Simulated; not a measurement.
# Sr2NBr, PBE: a self-consistent calculation at fixed positions

Program: an electronic-structure code (development build), plane waves with its own PAW datasets. The cell matches entry 1528372 of the Crystallography Open Database, at 1.021 times its volume per atom.

## Input

Lengths are in Å, energies in eV and positions fractional. Keys for the starting density, mixing and convergence are left out.

```yaml
crystal:
  lattice:
    - [3.95942, 0.0, 0.0]
    - [-1.97971, 3.42896, 0.0]
    - [0.0, -2.28597, 7.329346]
  atoms:
    - { symbol: Sr, position: [0.2277, 0.4554, 0.6831] }
    - { symbol: Sr, position: [0.7723, 0.5446, 0.3169] }
    - { symbol: "N", position: [0.5, 0.0, 0.5] }
    - { symbol: Br, position: [0.0, 0.0, 0.0] }
kpoints:
  mp_grid: { grid: [5, 6, 3], shift: [0.0, 0.5, 0.5] }
magnetization:
  spin_polarized: false
scf:
  occupations: { method: fermi_dirac }
  lower_state_search: "off"
hamiltonian:
  pseudopotentials: { kind: paw }
  xc: pbe
basis:
  ecutwfc: 420
```

## Result

- Free energy: -10260.7794 eV per cell, -2565.1948 eV per atom (its zero depends on the PAW datasets)
- Energy extrapolated to zero smearing: -10260.7793 eV per cell
- Valence electrons: 32
- k-points at the start of the run: 45
- Spin: not polarised

Electrons near each atom are the smooth valence density's integral over a sphere (radii in Å: Sr 1.40, N 1.02, Br 1.40). The spheres may overlap, only waves up to 11 Å⁻¹ are summed, and the values aren't ionic charges.

| Atom | Electrons |
|---|---|
| Sr 1 | 8.11 |
| Sr 2 | 8.11 |
| N 3 | 4.66 |
| Br 4 | 6.14 |

Long-wave Fourier components of the smooth valence density, as its integral over the cell times exp(-iG·r), in electrons:

| h k l | d, Å | Re | Im |
|---|---|---|---|
| 0 0 1 | 7.329 | -5.82 | 0.00 |
| 0 0 2 | 3.665 | 0.49 | 0.00 |
| 0 1 -1 | 3.388 | 1.04 | 0.00 |
| 1 0 0 | 3.388 | 1.04 | 0.00 |
| 1 -1 0 | 3.388 | 1.04 | 0.00 |
| 0 1 0 | 3.273 | -2.69 | 0.00 |
| 1 0 -1 | 3.273 | -2.69 | 0.00 |
| 1 -1 1 | 3.273 | -2.69 | 0.00 |
| 0 1 -2 | 2.909 | 13.8 | 0.00 |
| 1 0 1 | 2.909 | 13.8 | 0.00 |
| 1 -1 -1 | 2.909 | 13.8 | 0.00 |
| 0 1 1 | 2.704 | 4.41 | 0.00 |
| 1 0 -2 | 2.704 | 4.41 | 0.00 |
| 1 -1 2 | 2.704 | 4.41 | 0.00 |

This state isn't known to be the ground state.
